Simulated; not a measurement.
# Cs2Au4F10, BLYP: a self-consistent calculation at fixed positions

Program: an electronic-structure code (development build), plane waves with its own PAW datasets. The cell is a known structure type with other elements put in, at an estimated volume. It was generated, and needn't be a real material.

## Input

Lengths are in Å, energies in eV and positions fractional. Keys for the starting density, mixing and convergence are left out.

```yaml
crystal:
  lattice:
    - [-3.305335, 4.010011, 5.472978]
    - [6.610671, 0.0, 0.0]
    - [3.305335, 4.010011, -5.472978]
  atoms:
    - { symbol: Cs, position: [0.638, 0.388, 0.862] }
    - { symbol: Cs, position: [0.362, 0.612, 0.138] }
    - { symbol: Au, position: [0.0, 0.0, 0.0] }
    - { symbol: Au, position: [0.5, 0.0, 0.5] }
    - { symbol: Au, position: [0.0, 0.0, 0.5] }
    - { symbol: Au, position: [0.0, 0.5, 0.5] }
    - { symbol: F, position: [0.333, 0.083, 0.167] }
    - { symbol: F, position: [0.667, 0.917, 0.833] }
    - { symbol: F, position: [0.046, 0.369, 0.808] }
    - { symbol: F, position: [0.692, 0.869, 0.454] }
    - { symbol: F, position: [0.954, 0.131, 0.192] }
    - { symbol: F, position: [0.308, 0.631, 0.546] }
    - { symbol: F, position: [0.954, 0.631, 0.192] }
    - { symbol: F, position: [0.308, 0.131, 0.546] }
    - { symbol: F, position: [0.046, 0.869, 0.808] }
    - { symbol: F, position: [0.692, 0.369, 0.454] }
kpoints:
  mp_grid: { grid: [3, 3, 3], shift: [0.0, 0.0, 0.0] }
magnetization:
  spin_polarized: false
scf:
  occupations: { method: fermi_dirac }
  lower_state_search: "off"
hamiltonian:
  pseudopotentials: { kind: paw }
  xc: blyp
basis:
  ecutwfc: 420
```

## Result

- Free energy: -72185.1013 eV per cell, -4511.5688 eV per atom (its zero depends on the PAW datasets)
- Energy extrapolated to zero smearing: -72185.0362 eV per cell
- Valence electrons: 164
- k-points at the start of the run: 8
- Spin: not polarised

Electrons near each atom are the smooth valence density's integral over a sphere (radii in Å: Cs 1.40, Au 1.40, F 0.96). The spheres may overlap, only waves up to 11 Å⁻¹ are summed, and the values aren't ionic charges.

| Atom | Electrons |
|---|---|
| Cs 1 | 6.68 |
| Cs 2 | 6.68 |
| Au 3 | 17.73 |
| Au 4 | 17.73 |
| Au 5 | 17.99 |
| Au 6 | 17.99 |
| F 7 | 6.66 |
| F 8 | 6.66 |
| F 9 | 6.70 |
| F 10 | 6.70 |
| F 11 | 6.70 |
| F 12 | 6.70 |
| F 13 | 6.70 |
| F 14 | 6.70 |
| F 15 | 6.70 |
| F 16 | 6.70 |

Long-wave Fourier components of the smooth valence density, as its integral over the cell times exp(-iG·r), in electrons:

| h k l | d, Å | Re | Im |
|---|---|---|---|
| 0 0 1 | 6.469 | -34.1 | 0.00 |
| 1 0 0 | 6.469 | 34.1 | 0.00 |
| 0 1 0 | 5.659 | 34.3 | 0.00 |
| 1 -1 -1 | 5.659 | 34.3 | 0.00 |
| 1 0 -1 | 5.473 | 12.7 | 0.00 |
| 1 0 1 | 4.010 | 8.21 | 0.00 |
| 0 1 -1 | 3.732 | 1.96 | 0.00 |
| 1 1 0 | 3.732 | -1.96 | 0.00 |
| 1 -1 -2 | 3.732 | 1.96 | 0.00 |
| 2 -1 -1 | 3.732 | -1.96 | 0.00 |
| 1 0 -2 | 3.321 | 27.1 | 0.00 |
| 2 0 -1 | 3.321 | -27.1 | 0.00 |
| 1 -2 -1 | 3.305 | -26.6 | 0.00 |
| 1 1 1 | 3.272 | 20.4 | 0.00 |

This state isn't known to be the ground state.
